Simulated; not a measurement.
# Ni2Tl2Sr, HSE06: a self-consistent calculation at fixed positions

Program: an electronic-structure code (development build), plane waves with its own PAW datasets. The cell is a known structure type with other elements put in, at an estimated volume. It was generated, and needn't be a real material.

## Input

Lengths are in Å, energies in eV and positions fractional. Keys for the starting density, mixing and convergence are left out.

```yaml
crystal:
  lattice:
    - [4.56594, 0.0, 0.0]
    - [-2.28297, 3.954221, 0.0]
    - [0.0, 0.0, 7.606662]
  atoms:
    - { symbol: Ni, position: [0.3333, 0.6667, 0.6286] }
    - { symbol: Ni, position: [0.6667, 0.3333, 0.3714] }
    - { symbol: Tl, position: [0.3333, 0.6667, 0.2571] }
    - { symbol: Tl, position: [0.6667, 0.3333, 0.7429] }
    - { symbol: Sr, position: [0.0, 0.0, 0.0] }
kpoints:
  mp_grid: { grid: [3, 3, 1], shift: [0, 0, 0] }
magnetization:
  spin_polarized: false
scf:
  occupations: { method: fermi_dirac }
hamiltonian:
  pseudopotentials: { kind: paw }
  xc: hse06
basis:
  ecutwfc: 420
```

## Result

The hybrid ran on the mesh above. Its free energy and density were then corrected to a 5×5×3 mesh, by adding the change that a PBE run showed between the two meshes.

- Free energy: -38115.6566 eV per cell, -7623.1313 eV per atom (its zero depends on the PAW datasets)
- Valence electrons: 72
- k-points at the start of the run: 4
- Spin: not polarised

Electrons near each atom are the smooth valence density's integral over a sphere (radii in Å: Ni 1.38, Tl 1.40, Sr 1.40). The spheres may overlap, only waves up to 11 Å⁻¹ are summed, and the values aren't ionic charges.

| Atom | Electrons |
|---|---|
| Ni 1 | 17.24 |
| Ni 2 | 17.24 |
| Tl 3 | 11.32 |
| Tl 4 | 11.32 |
| Sr 5 | 8.03 |

Long-wave Fourier components of the smooth valence density, as its integral over the cell times exp(-iG·r), in electrons:

| h k l | d, Å | Re | Im |
|---|---|---|---|
| 0 0 1 | 7.607 | -16.3 | 0.00 |
| 0 1 0 | 3.954 | -18.0 | 0.00 |
| 1 0 0 | 3.954 | -18.0 | 0.00 |
| 1 -1 0 | 3.954 | -18.0 | 0.00 |
| 0 0 2 | 3.803 | -12.7 | 0.00 |
| 0 1 1 | 3.509 | 11.3 | 0.00 |
| 0 1 -1 | 3.509 | 20.2 | 0.00 |
| 1 0 1 | 3.509 | 20.2 | 0.00 |
| 1 0 -1 | 3.509 | 11.3 | 0.00 |
| 1 -1 1 | 3.509 | 11.3 | 0.00 |
| 1 -1 -1 | 3.509 | 20.2 | 0.00 |
| 0 1 2 | 2.741 | 32.7 | 0.00 |
| 0 1 -2 | 2.741 | -10.7 | 0.00 |
| 1 0 2 | 2.741 | -10.7 | 0.00 |

This state isn't known to be the ground state.
